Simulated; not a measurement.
# O6Cr2, PBE: a self-consistent calculation at fixed positions

Program: an electronic-structure code (development build), plane waves with its own PAW datasets. The cell is strained, with displaced atoms. It was generated, and needn't be a real material.

## Input

Lengths are in Å, energies in eV and positions fractional. Keys for the starting density, mixing and convergence are left out.

```yaml
crystal:
  lattice:
    - [2.38504235, 4.24458703, -0.00031666]
    - [2.3933094, -4.24921375, 0.00486637]
    - [-0.00545604, 0.00347858, -5.71584477]
  atoms:
    - { symbol: O, position: [0.14334677, 0.4575626, 0.75422892] }
    - { symbol: O, position: [0.45708725, 0.14624178, 0.24716419] }
    - { symbol: Cr, position: [0.88867767, 0.101212, 0.74809679] }
    - { symbol: Cr, position: [0.10793445, 0.90061645, 0.24477523] }
    - { symbol: O, position: [0.88221064, 0.87244659, 0.99276682] }
    - { symbol: O, position: [0.88902555, 0.88149558, 0.49658165] }
    - { symbol: O, position: [0.66012036, 0.20916646, 0.75935749] }
    - { symbol: O, position: [0.20364186, 0.65316251, 0.24875197] }
kpoints:
  mp_grid: { grid: [4, 4, 3], shift: [0.0, 0.5, 0.5] }
magnetization:
  spin_polarized: false
scf:
  occupations: { method: fermi_dirac, width: 0.0132 }
  lower_state_search: "off"
hamiltonian:
  pseudopotentials: { kind: paw }
  xc: pbe
basis:
  ecutwfc: 420
```

## Result

- Free energy: -10155.1286 eV per cell, -1269.3911 eV per atom (its zero depends on the PAW datasets)
- Energy extrapolated to zero smearing: -10155.1286 eV per cell
- Valence electrons: 64
- k-points at the start of the run: 24
- Spin: not polarised

Electrons near each atom are the smooth valence density's integral over a sphere (radii in Å: O 0.95, Cr 1.40). The spheres may overlap, only waves up to 11 Å⁻¹ are summed, and the values aren't ionic charges.

| Atom | Electrons |
|---|---|
| O 1 | 5.77 |
| O 2 | 5.84 |
| Cr 3 | 17.32 |
| Cr 4 | 17.37 |
| O 5 | 5.72 |
| O 6 | 5.72 |
| O 7 | 5.91 |
| O 8 | 5.81 |

Long-wave Fourier components of the smooth valence density, as its integral over the cell times exp(-iG·r), in electrons:

| h k l | d, Å | Re | Im |
|---|---|---|---|
| 0 0 1 | 5.716 | 0.86 | 0.12 |
| 1 -1 0 | 4.247 | 2.08 | -0.48 |
| 0 1 0 | 4.168 | 21.3 | 0.97 |
| 1 0 0 | 4.161 | 21.4 | 1.00 |
| 1 -1 1 | 3.411 | -25.2 | -0.80 |
| 1 -1 -1 | 3.407 | 24.6 | -0.24 |
| 0 1 -1 | 3.371 | -17.4 | 3.64 |
| 1 0 -1 | 3.366 | 18.4 | -3.63 |
| 0 1 1 | 3.364 | 17.3 | -3.42 |
| 1 0 1 | 3.362 | -18.7 | 3.54 |
| 0 0 2 | 2.858 | -26.2 | 0.30 |
| 1 -2 0 | 2.438 | 4.68 | -14.0 |
| 2 -1 0 | 2.434 | 4.22 | 12.7 |
| 1 1 0 | 2.389 | 15.0 | 17.4 |

This state isn't known to be the ground state.
